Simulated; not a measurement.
# Tm3Sn4Cu4, a composed functional: a self-consistent calculation at fixed positions

Program: an electronic-structure code (development build), plane waves with its own PAW datasets. The cell is a crystal's, with a point defect. It was generated, and needn't be a real material.

## Input

Lengths are in Å, energies in eV and positions fractional. Keys for the starting density, mixing and convergence are left out.

```yaml
crystal:
  lattice:
    - [0.033663, 4.477674, 0.013217]
    - [4.898595, -2.181483, 6.174065]
    - [3.144282, 0.004398, -6.354978]
  atoms:
    - { symbol: Tm, position: [0.130662, 0.263827, 0.141519] }
    - { symbol: Tm, position: [0.860999, 0.734847, 0.864096] }
    - { symbol: Sn, position: [0.213065, 0.426182, 0.703848] }
    - { symbol: Sn, position: [0.772921, 0.558803, 0.286119] }
    - { symbol: Cu, position: [0.312748, 0.63617, 0.122204] }
    - { symbol: Cu, position: [0.689448, 0.356619, 0.86509] }
    - { symbol: Tm, position: [0.33344, 0.675545, 0.51668] }
    - { symbol: Cu, position: [0.666903, 0.327412, 0.473856] }
    - { symbol: Sn, position: [0.497915, 0.017383, 0.809404] }
    - { symbol: Sn, position: [0.487347, 0.98222, 0.192632] }
    - { symbol: Cu, position: [0.509313, 0.000202, 0.502845] }
kpoints:
  mp_grid: { grid: [4, 3, 3], shift: [0.0, 0.5, 0.5] }
magnetization:
  spin_polarized: false
scf:
  occupations: { method: fermi_dirac }
  lower_state_search: "off"
hamiltonian:
  pseudopotentials: { kind: paw }
  xc: { exchange: { slater: 0.79, rpbe: 0.21 }, correlation: lda }
basis:
  ecutwfc: 420
```

## Result

- Free energy: -88254.6984 eV per cell, -8023.1544 eV per atom (its zero depends on the PAW datasets)
- Energy extrapolated to zero smearing: -88254.1541 eV per cell
- Valence electrons: 201
- k-points at the start of the run: 19
- Spin: not polarised

Electrons near each atom are the smooth valence density's integral over a sphere (radii in Å: Tm 1.40, Sn 1.40, Cu 1.40). The spheres may overlap, only waves up to 11 Å⁻¹ are summed, and the values aren't ionic charges.

| Atom | Electrons |
|---|---|
| Tm 1 | 20.98 |
| Tm 2 | 20.99 |
| Sn 3 | 12.49 |
| Sn 4 | 12.62 |
| Cu 5 | 18.69 |
| Cu 6 | 18.64 |
| Tm 7 | 21.44 |
| Cu 8 | 18.64 |
| Sn 9 | 12.83 |
| Sn 10 | 12.69 |
| Cu 11 | 19.19 |

Long-wave Fourier components of the smooth valence density, as its integral over the cell times exp(-iG·r), in electrons:

| h k l | d, Å | Re | Im |
|---|---|---|---|
| 0 1 0 | 7.146 | -24.8 | 1.38 |
| 0 0 1 | 6.416 | -2.30 | -0.18 |
| 0 1 -1 | 6.285 | 0.17 | -2.40 |
| 1 0 0 | 4.293 | -38.9 | -0.97 |
| 1 -1 0 | 4.253 | -41.5 | 2.67 |
| 0 1 1 | 4.002 | -8.88 | 0.28 |
| 0 2 -1 | 3.907 | 4.45 | 0.75 |
| 1 -1 1 | 3.787 | 50.4 | -2.86 |
| 1 0 -1 | 3.784 | 51.3 | 1.04 |
| 0 2 0 | 3.573 | -12.2 | -0.33 |
| 0 1 -2 | 3.544 | 8.17 | 5.47 |
| 1 0 1 | 3.385 | 10.6 | 0.53 |
| 1 1 -1 | 3.344 | 7.40 | 0.89 |
| 1 -1 -1 | 3.344 | 10.8 | -1.19 |

This state isn't known to be the ground state.
